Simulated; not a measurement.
# K16F15O, LDA: a self-consistent calculation at fixed positions

Program: an electronic-structure code (development build), plane waves with its own PAW datasets. The cell is a crystal's, with a point defect. It was generated, and needn't be a real material.

## Input

Lengths are in Å, energies in eV and positions fractional. Keys for the starting density, mixing and convergence are left out.

```yaml
crystal:
  lattice:
    - [-5.39866543, 5.39866543, 5.39866543]
    - [5.39866543, -5.39866543, 5.39866543]
    - [5.39866543, 5.39866543, -5.39866543]
  atoms:
    - { symbol: K, position: [0.0, 0.0, 0.0] }
    - { symbol: K, position: [0.0, 0.25, 0.75] }
    - { symbol: K, position: [0.0, 0.5, 0.5] }
    - { symbol: K, position: [0.0, 0.75, 0.25] }
    - { symbol: K, position: [0.25, 0.0, 0.75] }
    - { symbol: K, position: [0.25, 0.25, 0.5] }
    - { symbol: K, position: [0.25, 0.5, 0.25] }
    - { symbol: K, position: [0.25, 0.75, 0.0] }
    - { symbol: K, position: [0.5, 0.0, 0.5] }
    - { symbol: K, position: [0.5, 0.25, 0.25] }
    - { symbol: K, position: [0.5, 0.5, 0.0] }
    - { symbol: K, position: [0.5, 0.75, 0.75] }
    - { symbol: K, position: [0.75, 0.0, 0.25] }
    - { symbol: K, position: [0.75, 0.25, 0.0] }
    - { symbol: K, position: [0.75, 0.5, 0.75] }
    - { symbol: K, position: [0.75, 0.75, 0.5] }
    - { symbol: F, position: [0.5, 0.5, 0.5] }
    - { symbol: F, position: [0.5, 0.75, 0.25] }
    - { symbol: F, position: [0.5, 0.0, 0.0] }
    - { symbol: F, position: [0.5, 0.25, 0.75] }
    - { symbol: F, position: [0.75, 0.5, 0.25] }
    - { symbol: F, position: [0.75, 0.75, 0.0] }
    - { symbol: F, position: [0.75, 0.0, 0.75] }
    - { symbol: F, position: [0.75, 0.25, 0.5] }
    - { symbol: F, position: [0.0, 0.5, 0.0] }
    - { symbol: F, position: [0.0, 0.75, 0.75] }
    - { symbol: F, position: [0.0, 0.0, 0.5] }
    - { symbol: F, position: [0.0, 0.25, 0.25] }
    - { symbol: F, position: [0.25, 0.5, 0.75] }
    - { symbol: F, position: [0.25, 0.75, 0.5] }
    - { symbol: F, position: [0.25, 0.0, 0.25] }
    - { symbol: O, position: [0.25, 0.25, 0.0], spin: 1.0 }
kpoints:
  mp_grid: { grid: [3, 3, 3], shift: [0.0, 0.0, 0.0] }
magnetization:
  spin_polarized: true
scf:
  occupations: { method: gaussian, width: 0.0952 }
hamiltonian:
  pseudopotentials: { kind: paw }
  xc: lda
basis:
  ecutwfc: 420
```

## Result

- Free energy: -36440.4533 eV per cell, -1138.7642 eV per atom (its zero depends on the PAW datasets)
- Energy extrapolated to zero smearing: -36440.4171 eV per cell
- Valence electrons: 255
- k-points at the start of the run: 4
- Spin: collinear

Electrons near each atom are the smooth valence density's integral over a sphere (radii in Å: K 1.40, F 0.96, O 0.95). The spheres may overlap, only waves up to 11 Å⁻¹ are summed, and the values aren't ionic charges. The spin moments are the program's own, from other spheres that don't overlap.

| Atom | Electrons | Spin moment, μB |
|---|---|---|
| K 1 | 7.86 | 0.00 |
| K 2 | 7.86 | 0.00 |
| K 3 | 7.85 | 0.00 |
| K 4 | 7.85 | 0.00 |
| K 5 | 7.86 | 0.00 |
| K 6 | 7.86 | 0.00 |
| K 7 | 7.86 | 0.00 |
| K 8 | 7.86 | 0.00 |
| K 9 | 7.85 | 0.00 |
| K 10 | 7.86 | 0.00 |
| K 11 | 7.86 | 0.00 |
| K 12 | 7.85 | 0.00 |
| K 13 | 7.85 | 0.00 |
| K 14 | 7.86 | 0.00 |
| K 15 | 7.85 | 0.00 |
| K 16 | 7.86 | 0.00 |
| F 17 | 6.65 | 0.00 |
| F 18 | 6.65 | 0.00 |
| F 19 | 6.65 | 0.00 |
| F 20 | 6.65 | 0.00 |
| F 21 | 6.65 | 0.00 |
| F 22 | 6.65 | 0.00 |
| F 23 | 6.65 | 0.00 |
| F 24 | 6.65 | 0.00 |
| F 25 | 6.65 | 0.00 |
| F 26 | 6.65 | 0.00 |
| F 27 | 6.65 | 0.00 |
| F 28 | 6.65 | 0.00 |
| F 29 | 6.65 | 0.00 |
| F 30 | 6.65 | 0.00 |
| F 31 | 6.65 | 0.00 |
| O 32 | 5.34 | 0.91 |

Long-wave Fourier components of the smooth valence density, as its integral over the cell times exp(-iG·r), in electrons:

| h k l | d, Å | Re | Im |
|---|---|---|---|
| 0 0 1 | 7.635 | -1.04 | 0.00 |
| 0 1 0 | 7.635 | 0.00 | 1.04 |
| 0 1 -1 | 7.635 | 0.00 | 1.04 |
| 1 0 0 | 7.635 | 0.00 | 1.04 |
| 1 0 -1 | 7.635 | 0.00 | 1.04 |
| 1 -1 0 | 7.635 | -1.04 | 0.00 |
| 1 1 -1 | 5.399 | 1.07 | 0.00 |
| 1 -1 1 | 5.399 | -1.07 | 0.00 |
| 1 -1 -1 | 5.399 | -1.07 | 0.00 |
| 0 1 1 | 4.408 | 0.00 | 1.09 |
| 0 1 -2 | 4.408 | 0.00 | 1.09 |
| 0 2 -1 | 4.408 | 1.09 | 0.00 |
| 1 0 1 | 4.408 | 0.00 | 1.09 |
| 1 0 -2 | 4.408 | 0.00 | 1.09 |

This state isn't known to be the ground state.
